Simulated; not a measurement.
# F2O2KBi, r2SCAN: a self-consistent calculation at fixed positions

Program: an electronic-structure code (development build), plane waves with its own PAW datasets. The cell is a known structure type with other elements put in, at an estimated volume, with no exact symmetry. It was generated, and needn't be a real material.

## Input

Lengths are in Å, energies in eV and positions fractional. Keys for the starting density, mixing and convergence are left out.

```yaml
crystal:
  lattice:
    - [1.41338223, -4.19550764, 0.05707169]
    - [-0.02468646, 2.36550987, -3.83739341]
    - [5.8451406, 4.18121558, -0.01925861]
  atoms:
    - { symbol: F, position: [0.336679, 0.692782, 0.075861] }
    - { symbol: F, position: [0.628974, 0.403937, 0.938284] }
    - { symbol: O, position: [0.085658, 0.89293, 0.308025] }
    - { symbol: O, position: [0.919662, 0.111035, 0.688236] }
    - { symbol: K, position: [0.503956, 0.458328, 0.512278] }
    - { symbol: Bi, position: [0.044543, 0.036968, 0.984905] }
kpoints:
  mp_grid: { grid: [5, 5, 3], shift: [0.0, 0.0, 0.0] }
magnetization:
  spin_polarized: false
scf:
  occupations: { method: fermi_dirac }
  lower_state_search: "off"
hamiltonian:
  pseudopotentials: { kind: paw }
  xc: r2scan
basis:
  ecutwfc: 500
```

## Result

- Free energy: -16707.9907 eV per cell, -2784.6651 eV per atom (its zero depends on the PAW datasets)
- Energy extrapolated to zero smearing: -16707.9817 eV per cell
- Valence electrons: 50
- k-points at the start of the run: 38
- Spin: not polarised

Electrons near each atom are the smooth valence density's integral over a sphere (radii in Å: F 0.96, O 0.95, K 1.40, Bi 1.40). The spheres may overlap, only waves up to 11 Å⁻¹ are summed, and the values aren't ionic charges.

| Atom | Electrons |
|---|---|
| F 1 | 6.67 |
| F 2 | 6.69 |
| O 3 | 5.40 |
| O 4 | 5.52 |
| K 5 | 7.82 |
| Bi 6 | 12.55 |

Long-wave Fourier components of the smooth valence density, as its integral over the cell times exp(-iG·r), in electrons:

| h k l | d, Å | Re | Im |
|---|---|---|---|
| 0 0 1 | 6.752 | 12.8 | 1.13 |
| 0 1 0 | 3.809 | 4.04 | -1.63 |
| 1 -1 -1 | 3.798 | 3.95 | -3.64 |
| 1 0 0 | 3.755 | 4.38 | -3.35 |
| 1 -1 0 | 3.647 | 15.6 | -3.26 |
| 0 1 1 | 3.621 | 15.3 | 0.80 |
| 1 0 -1 | 3.543 | 13.0 | -3.42 |
| 0 0 2 | 3.376 | 14.2 | -0.11 |
| 0 1 -1 | 3.079 | -5.10 | 1.95 |
| 1 0 1 | 3.071 | -3.95 | -2.57 |
| 1 -1 -2 | 3.052 | -4.11 | -7.13 |
| 1 -1 1 | 2.829 | -4.05 | 2.71 |
| 0 1 2 | 2.801 | -4.06 | -1.71 |
| 1 0 -2 | 2.750 | -4.38 | -3.02 |

This state isn't known to be the ground state.
